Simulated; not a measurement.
# Te4Au2F2, PBE: a self-consistent calculation at fixed positions

Program: an electronic-structure code (development build), plane waves with its own PAW datasets. The cell is a known structure type with other elements put in, then strained and with its atoms displaced. It was generated, and needn't be a real material.

## Input

Lengths are in Å, energies in eV and positions fractional. Keys for the starting density, mixing and convergence are left out.

```yaml
crystal:
  lattice:
    - [3.902626, 0.023929, 0.006039]
    - [1.915993, -5.709357, 0.004368]
    - [-0.013179, 0.001993, -8.390615]
  atoms:
    - { symbol: Te, position: [0.599844, 0.777478, 0.967002] }
    - { symbol: Te, position: [0.384839, 0.230872, 0.47271] }
    - { symbol: Te, position: [0.414892, 0.206787, 0.038535] }
    - { symbol: Te, position: [0.567875, 0.758621, 0.565254] }
    - { symbol: Au, position: [0.081402, 0.844345, 0.748161] }
    - { symbol: Au, position: [0.922172, 0.167296, 0.292748] }
    - { symbol: F, position: [0.757562, 0.353826, 0.761374] }
    - { symbol: F, position: [0.166789, 0.63448, 0.232619] }
kpoints:
  mp_grid: { grid: [5, 3, 2], shift: [0.5, 0.0, 0.5] }
magnetization:
  spin_polarized: false
scf:
  occupations: { method: fermi_dirac }
  lower_state_search: "off"
hamiltonian:
  pseudopotentials: { kind: paw }
  xc: pbe
basis:
  ecutwfc: 420
```

## Result

- Free energy: -55832.4463 eV per cell, -6979.0558 eV per atom (its zero depends on the PAW datasets)
- Energy extrapolated to zero smearing: -55832.4125 eV per cell
- Valence electrons: 116
- k-points at the start of the run: 15
- Spin: not polarised

Electrons near each atom are the smooth valence density's integral over a sphere (radii in Å: Te 1.40, Au 1.40, F 0.96). The spheres may overlap, only waves up to 11 Å⁻¹ are summed, and the values aren't ionic charges.

| Atom | Electrons |
|---|---|
| Te 1 | 14.12 |
| Te 2 | 14.17 |
| Te 3 | 14.05 |
| Te 4 | 14.19 |
| Au 5 | 18.08 |
| Au 6 | 17.98 |
| F 7 | 6.59 |
| F 8 | 6.59 |

Long-wave Fourier components of the smooth valence density, as its integral over the cell times exp(-iG·r), in electrons:

| h k l | d, Å | Re | Im |
|---|---|---|---|
| 0 0 1 | 8.391 | -2.97 | 3.47 |
| 0 1 0 | 5.721 | 17.0 | -0.57 |
| 0 1 -1 | 4.728 | 28.5 | 3.43 |
| 0 1 1 | 4.726 | -27.8 | 5.92 |
| 0 0 2 | 4.195 | 0.57 | 1.31 |
| 1 0 0 | 3.707 | -9.06 | -1.38 |
| 1 1 0 | 3.680 | 1.35 | -1.77 |
| 1 0 -1 | 3.395 | 0.62 | 6.32 |
| 1 0 1 | 3.388 | -7.39 | -2.43 |
| 0 1 -2 | 3.384 | -9.42 | -5.76 |
| 0 1 2 | 3.382 | 10.2 | -0.05 |
| 1 1 -1 | 3.374 | -9.79 | 0.34 |
| 1 1 1 | 3.366 | -0.18 | 6.85 |
| 0 2 0 | 2.861 | -45.7 | -2.18 |

This state isn't known to be the ground state.
